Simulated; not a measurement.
# CrCo, PBEsol: a self-consistent calculation at fixed positions

Program: an electronic-structure code (development build), plane waves with its own PAW datasets. The cell is a known structure type with other elements put in, at an estimated volume. It was generated, and needn't be a real material.

## Input

Lengths are in Å, energies in eV and positions fractional. Keys for the starting density, mixing and convergence are left out.

```yaml
crystal:
  lattice:
    - [2.90104417, 0.0, 0.0]
    - [0.0, 2.90104417, 0.0]
    - [0.0, 0.0, 2.90104417]
  atoms:
    - { symbol: Cr, position: [0.0, 0.0, 0.0], spin: 2.77, spin_axis: [0.0, 0.0, 1.0] }
    - { symbol: Co, position: [0.5, 0.5, 0.5], spin: 2.77, spin_axis: [0.99835, 0.0, 0.05748] }
kpoints:
  mp_grid: { grid: [6, 6, 6], shift: [0.5, 0.5, 0.5] }
magnetization:
  noncollinear: true
  spin_orbit: false
scf:
  occupations: { method: fermi_dirac, width: 0.035 }
hamiltonian:
  pseudopotentials: { kind: paw }
  xc: pbesol
basis:
  ecutwfc: 420
```

## Result

The moments were held by a constraint that the input above leaves out: spin_locking {"lock_directions": true}.

- Free energy: -8441.5117 eV per cell, -4220.7558 eV per atom (its zero depends on the PAW datasets)
- Energy extrapolated to zero smearing: -8441.5061 eV per cell
- Valence electrons: 31
- k-points at the start of the run: 10
- Spin: spinor wavefunctions
- Total spin moment of the cell: about (1.4, 0.0, 1.9) μB

Electrons near each atom are the smooth valence density's integral over a sphere (radii in Å: Cr 1.40, Co 1.39). The spheres may overlap, only waves up to 11 Å⁻¹ are summed, and the values aren't ionic charges. The spin moments are the program's own, under a smooth weight round each atom that overlaps its neighbours', so an atom can show some of a neighbour's spin and they needn't add up to the total.

| Atom | Electrons | Spin moment (x, y, z), μB |
|---|---|---|
| Cr 1 | 13.52 | 0.02, 0.00, 1.64 |
| Co 2 | 16.81 | 1.32, 0.00, 0.16 |

Long-wave Fourier components of the smooth valence density, as the integral over the cell of the density times exp(-iG·r), in electrons:

| h k l | d, Å | Re | Im |
|---|---|---|---|
| 0 0 1 | 2.901 | -3.21 | 0.00 |
| 0 1 0 | 2.901 | -3.21 | 0.00 |
| 1 0 0 | 2.901 | -3.21 | 0.00 |
| 0 1 1 | 2.051 | 16.4 | 0.00 |
| 0 1 -1 | 2.051 | 16.4 | 0.00 |
| 1 0 1 | 2.051 | 16.4 | 0.00 |
| 1 0 -1 | 2.051 | 16.4 | 0.00 |
| 1 1 0 | 2.051 | 16.4 | 0.00 |
| 1 -1 0 | 2.051 | 16.4 | 0.00 |
| 1 1 1 | 1.675 | -2.73 | 0.00 |
| 1 1 -1 | 1.675 | -2.73 | 0.00 |
| 1 -1 1 | 1.675 | -2.73 | 0.00 |
| 1 -1 -1 | 1.675 | -2.73 | 0.00 |
| 0 0 2 | 1.450 | 11.0 | 0.00 |
